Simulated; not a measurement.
# W2Si4H, PBE: a self-consistent calculation at fixed positions

Program: an electronic-structure code (development build), plane waves with its own PAW datasets. The cell is a crystal's, with a point defect. It was generated, and needn't be a real material.

## Input

Lengths are in Å, energies in eV and positions fractional. Keys for the starting density, mixing and convergence are left out.

```yaml
crystal:
  lattice:
    - [3.724905, -0.008169, -3.762336]
    - [-1.870765, 3.221374, -0.001226]
    - [3.73035, -0.007885, 3.767727]
  atoms:
    - { symbol: W, position: [8.3e-05, 0.999262, 0.991714] }
    - { symbol: W, position: [0.504135, 0.992951, 0.492707] }
    - { symbol: Si, position: [0.416467, 0.6573, 0.918637] }
    - { symbol: Si, position: [0.92675, 0.670765, 0.426121] }
    - { symbol: Si, position: [0.072813, 0.331181, 0.583567] }
    - { symbol: Si, position: [0.591082, 0.354474, 0.083638] }
    - { symbol: H, position: [0.817824, 0.32417, 0.914235] }
kpoints:
  mp_grid: { grid: [4, 6, 4], shift: [0.0, 0.0, 0.5] }
magnetization:
  spin_polarized: false
scf:
  occupations: { method: gaussian, width: 0.1116 }
  lower_state_search: "off"
hamiltonian:
  pseudopotentials: { kind: paw }
  xc: pbe
basis:
  ecutwfc: 420
```

## Result

- Free energy: -23320.1845 eV per cell, -3331.4549 eV per atom (its zero depends on the PAW datasets)
- Energy extrapolated to zero smearing: -23320.1610 eV per cell
- Valence electrons: 45
- k-points at the start of the run: 48
- Spin: not polarised

Electrons near each atom are the smooth valence density's integral over a sphere (radii in Å: W 1.40, Si 1.40, H 0.66). The spheres may overlap, only waves up to 11 Å⁻¹ are summed, and the values aren't ionic charges.

| Atom | Electrons |
|---|---|
| W 1 | 12.33 |
| W 2 | 12.23 |
| Si 3 | 4.15 |
| Si 4 | 4.24 |
| Si 5 | 4.26 |
| Si 6 | 4.42 |
| H 7 | 0.76 |

Long-wave Fourier components of the smooth valence density, as its integral over the cell times exp(-iG·r), in electrons:

| h k l | d, Å | Re | Im |
|---|---|---|---|
| 0 0 1 | 4.897 | 0.65 | 0.60 |
| 1 0 0 | 4.891 | 0.58 | 1.14 |
| 1 0 -1 | 3.765 | 11.4 | -0.78 |
| 0 1 -1 | 3.340 | -0.87 | -0.77 |
| 1 -1 0 | 3.338 | -0.57 | 0.54 |
| 1 -1 1 | 3.232 | 13.0 | -0.14 |
| 1 0 1 | 3.220 | 12.9 | 1.37 |
| 0 1 0 | 3.217 | 12.6 | -0.15 |
| 0 1 -2 | 2.454 | 11.4 | -0.89 |
| 2 -1 0 | 2.451 | 11.7 | -1.05 |
| 0 0 2 | 2.448 | 12.4 | 1.55 |
| 1 -1 -1 | 2.446 | 11.6 | -0.67 |
| 1 1 -1 | 2.446 | 12.3 | -1.00 |
| 2 0 0 | 2.445 | 11.8 | 0.11 |

This state isn't known to be the ground state.
